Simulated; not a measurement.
# O2Cs2Cu2, r2SCAN: a self-consistent calculation at fixed positions

Program: an electronic-structure code (development build), plane waves with its own PAW datasets. The cell matches entry 1536681 of the Crystallography Open Database, at 1.041 times its volume per atom.

## Input

Lengths are in Å, energies in eV and positions fractional. Keys for the starting density, mixing and convergence are left out.

```yaml
crystal:
  lattice:
    - [-5.15442209, 0.0, 0.0]
    - [0.0, -5.18786604, 2.9891797]
    - [0.0, 5.18786604, 2.9891797]
  atoms:
    - { symbol: O, position: [0.75, 0.1337, 0.8679] }
    - { symbol: O, position: [0.25, 0.8679, 0.1337] }
    - { symbol: Cs, position: [0.75, 0.6725, 0.3275] }
    - { symbol: Cs, position: [0.25, 0.3275, 0.6725] }
    - { symbol: Cu, position: [0.0, 0.0062, 0.0062] }
    - { symbol: Cu, position: [0.5, 0.0062, 0.0062] }
kpoints:
  mp_grid: { grid: [4, 4, 4], shift: [0.0, 0.5, 0.5] }
magnetization:
  spin_polarized: true
scf:
  occupations: { method: fermi_dirac }
hamiltonian:
  pseudopotentials: { kind: paw }
  xc: r2scan
basis:
  ecutwfc: 500
```

## Result

- Free energy: -25772.4982 eV per cell, -4295.4164 eV per atom (its zero depends on the PAW datasets)
- Energy extrapolated to zero smearing: -25772.4980 eV per cell
- Valence electrons: 68
- k-points at the start of the run: 18
- Spin: collinear, with every site's spin moment under 0.01 μB

Electrons near each atom are the smooth valence density's integral over a sphere (radii in Å: O 0.95, Cs 1.40, Cu 1.40). The spheres may overlap, only waves up to 11 Å⁻¹ are summed, and the values aren't ionic charges.

| Atom | Electrons |
|---|---|
| O 1 | 5.62 |
| O 2 | 5.62 |
| Cs 3 | 6.70 |
| Cs 4 | 6.70 |
| Cu 5 | 18.91 |
| Cu 6 | 18.91 |

Long-wave Fourier components of the smooth valence density, as the integral over the cell of the density times exp(-iG·r), in electrons:

| h k l | d, Å | Re | Im |
|---|---|---|---|
| 0 1 -1 | 5.188 | 26.4 | 0.00 |
| 0 0 1 | 5.180 | 36.4 | -1.38 |
| 0 1 0 | 5.180 | 36.4 | -1.38 |
| 1 1 -1 | 3.656 | 17.1 | 0.00 |
| 1 -1 1 | 3.656 | -17.1 | 0.00 |
| 1 0 1 | 3.654 | -0.13 | 0.03 |
| 1 0 -1 | 3.654 | 0.13 | 0.03 |
| 1 1 0 | 3.654 | 0.13 | -0.03 |
| 1 -1 0 | 3.654 | -0.13 | -0.03 |
| 0 1 -2 | 2.994 | 27.6 | 1.10 |
| 0 2 -1 | 2.994 | 27.6 | -1.10 |
| 0 1 1 | 2.989 | 43.7 | -2.35 |
| 0 2 -2 | 2.594 | 17.6 | 0.00 |
| 0 0 2 | 2.590 | 23.7 | -2.09 |

This state isn't known to be the ground state.
